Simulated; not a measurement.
# S8Ta2, HSE06: a self-consistent calculation at fixed positions

Program: an electronic-structure code (development build), plane waves with its own PAW datasets. The cell is a known structure type with other elements put in, then strained and with its atoms displaced. It was generated, and needn't be a real material.

## Input

Lengths are in Å, energies in eV and positions fractional. Keys for the starting density, mixing and convergence are left out.

```yaml
crystal:
  lattice:
    - [-0.106199, 6.405103, 0.085925]
    - [5.690887, -3.295803, -0.163232]
    - [-0.450144, 3.13383, -5.633009]
  atoms:
    - { symbol: S, position: [0.187473, 0.209675, 0.83956] }
    - { symbol: S, position: [0.823416, 0.793719, 0.161414] }
    - { symbol: S, position: [0.283639, 0.76433, 0.180908] }
    - { symbol: S, position: [0.717448, 0.244175, 0.813922] }
    - { symbol: S, position: [0.271833, 0.745223, 0.702918] }
    - { symbol: S, position: [0.229217, 0.257228, 0.302071] }
    - { symbol: S, position: [0.725896, 0.261195, 0.300411] }
    - { symbol: S, position: [0.769584, 0.743468, 0.69434] }
    - { symbol: Ta, position: [0.276225, 0.999291, 0.002308] }
    - { symbol: Ta, position: [0.726676, 0.002299, 0.003048] }
kpoints:
  mp_grid: { grid: [2, 2, 2], shift: [0, 0, 0] }
magnetization:
  spin_polarized: false
scf:
  occupations: { method: fermi_dirac }
hamiltonian:
  pseudopotentials: { kind: paw }
  xc: hse06
basis:
  ecutwfc: 420
```

## Result

The hybrid ran on the mesh above. Its free energy and density were then corrected to a 4×3×3 mesh, by adding the change that a PBE run showed between the two meshes.

- Free energy: -27082.0112 eV per cell, -2708.2011 eV per atom (its zero depends on the PAW datasets)
- Valence electrons: 74
- k-points at the start of the run: 8
- Spin: not polarised

Electrons near each atom are the smooth valence density's integral over a sphere (radii in Å: S 1.32, Ta 1.40). The spheres may overlap, only waves up to 11 Å⁻¹ are summed, and the values aren't ionic charges.

| Atom | Electrons |
|---|---|
| S 1 | 5.37 |
| S 2 | 5.40 |
| S 3 | 5.58 |
| S 4 | 5.47 |
| S 5 | 5.27 |
| S 6 | 5.24 |
| S 7 | 5.27 |
| S 8 | 5.20 |
| Ta 9 | 12.21 |
| Ta 10 | 12.03 |

Long-wave Fourier components of the smooth valence density, as its integral over the cell times exp(-iG·r), in electrons:

| h k l | d, Å | Re | Im |
|---|---|---|---|
| 0 0 1 | 5.682 | 23.7 | -0.31 |
| 0 1 0 | 5.630 | 23.0 | -0.14 |
| 1 -1 1 | 5.062 | -2.70 | -0.13 |
| 1 -1 0 | 5.055 | -3.26 | -0.60 |
| 1 0 0 | 5.030 | -1.40 | -0.11 |
| 1 0 1 | 4.852 | -2.80 | -0.53 |
| 0 1 -1 | 4.101 | 20.3 | 0.38 |
| 0 1 1 | 3.904 | 16.9 | -0.39 |
| 2 -1 1 | 3.200 | -13.4 | 0.01 |
| 1 0 -1 | 3.186 | -0.77 | -0.16 |
| 1 -2 1 | 3.184 | -1.53 | 0.36 |
| 1 -1 2 | 3.149 | -0.93 | 0.30 |
| 1 -1 -1 | 3.143 | -1.59 | -0.05 |
| 1 -2 0 | 3.133 | -1.27 | 0.04 |

This state isn't known to be the ground state.
